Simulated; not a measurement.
# O6Li4Si2, a composed functional: a self-consistent calculation at fixed positions

Program: an electronic-structure code (development build), plane waves with its own PAW datasets. The cell matches entry 2310662 of the Crystallography Open Database, at 0.989 times its volume per atom.

## Input

Lengths are in Å, energies in eV and positions fractional. Keys for the starting density, mixing and convergence are left out.

```yaml
crystal:
  lattice:
    - [0.0, 5.375146, 0.0]
    - [4.662778, -2.687573, 0.0]
    - [0.0, 0.0, -4.657796]
  atoms:
    - { symbol: O, position: [0.462, 0.282, 0.55] }
    - { symbol: O, position: [0.538, 0.718, 0.05] }
    - { symbol: O, position: [0.18, 0.718, 0.55] }
    - { symbol: O, position: [0.82, 0.282, 0.05] }
    - { symbol: O, position: [0.1, 0.0, 0.14] }
    - { symbol: O, position: [0.9, 0.0, 0.64] }
    - { symbol: Li, position: [0.48, 0.32, 0.0] }
    - { symbol: Li, position: [0.52, 0.68, 0.5] }
    - { symbol: Li, position: [0.16, 0.68, 0.0] }
    - { symbol: Li, position: [0.84, 0.32, 0.5] }
    - { symbol: Si, position: [0.164, 0.0, 0.463] }
    - { symbol: Si, position: [0.836, 0.0, 0.963] }
kpoints:
  mp_grid: { grid: [4, 4, 4], shift: [0.0, 0.0, 0.0] }
magnetization:
  spin_polarized: false
scf:
  occupations: { method: tetrahedron }
  lower_state_search: "off"
hamiltonian:
  pseudopotentials: { kind: paw }
  xc: { exchange: slater, correlation: vwn5 }
basis:
  ecutwfc: 420
```

## Result

- Free energy: -5371.5368 eV per cell, -447.6281 eV per atom (its zero depends on the PAW datasets)
- Valence electrons: 56
- k-points at the start of the run: 21
- Spin: not polarised

Electrons near each atom are the smooth valence density's integral over a sphere (radii in Å: O 0.95, Li 1.40, Si 1.40). The spheres may overlap, only waves up to 11 Å⁻¹ are summed, and the values aren't ionic charges.

| Atom | Electrons |
|---|---|
| O 1 | 5.81 |
| O 2 | 5.81 |
| O 3 | 5.81 |
| O 4 | 5.81 |
| O 5 | 6.05 |
| O 6 | 6.05 |
| Li 7 | 3.42 |
| Li 8 | 3.42 |
| Li 9 | 3.42 |
| Li 10 | 3.42 |
| Si 11 | 7.83 |
| Si 12 | 7.83 |

Long-wave Fourier components of the smooth valence density, as its integral over the cell times exp(-iG·r), in electrons:

| h k l | d, Å | Re | Im |
|---|---|---|---|
| 0 1 0 | 4.663 | 6.61 | 0.00 |
| 1 0 0 | 4.657 | 2.69 | 0.00 |
| 1 -1 0 | 4.657 | 2.69 | 0.00 |
| 1 0 1 | 3.293 | -1.35 | 5.16 |
| 1 0 -1 | 3.293 | 1.35 | 5.16 |
| 1 -1 1 | 3.293 | -1.35 | 5.16 |
| 1 -1 -1 | 3.293 | 1.35 | 5.16 |
| 1 1 0 | 2.691 | 16.9 | 0.00 |
| 1 -2 0 | 2.691 | 16.9 | 0.00 |
| 2 -1 0 | 2.688 | -13.2 | 0.00 |
| 0 2 0 | 2.331 | -9.69 | 0.00 |
| 1 1 1 | 2.330 | -7.11 | -7.46 |
| 1 1 -1 | 2.330 | 7.11 | -7.46 |
| 1 -2 1 | 2.330 | -7.11 | -7.46 |

This state isn't known to be the ground state.
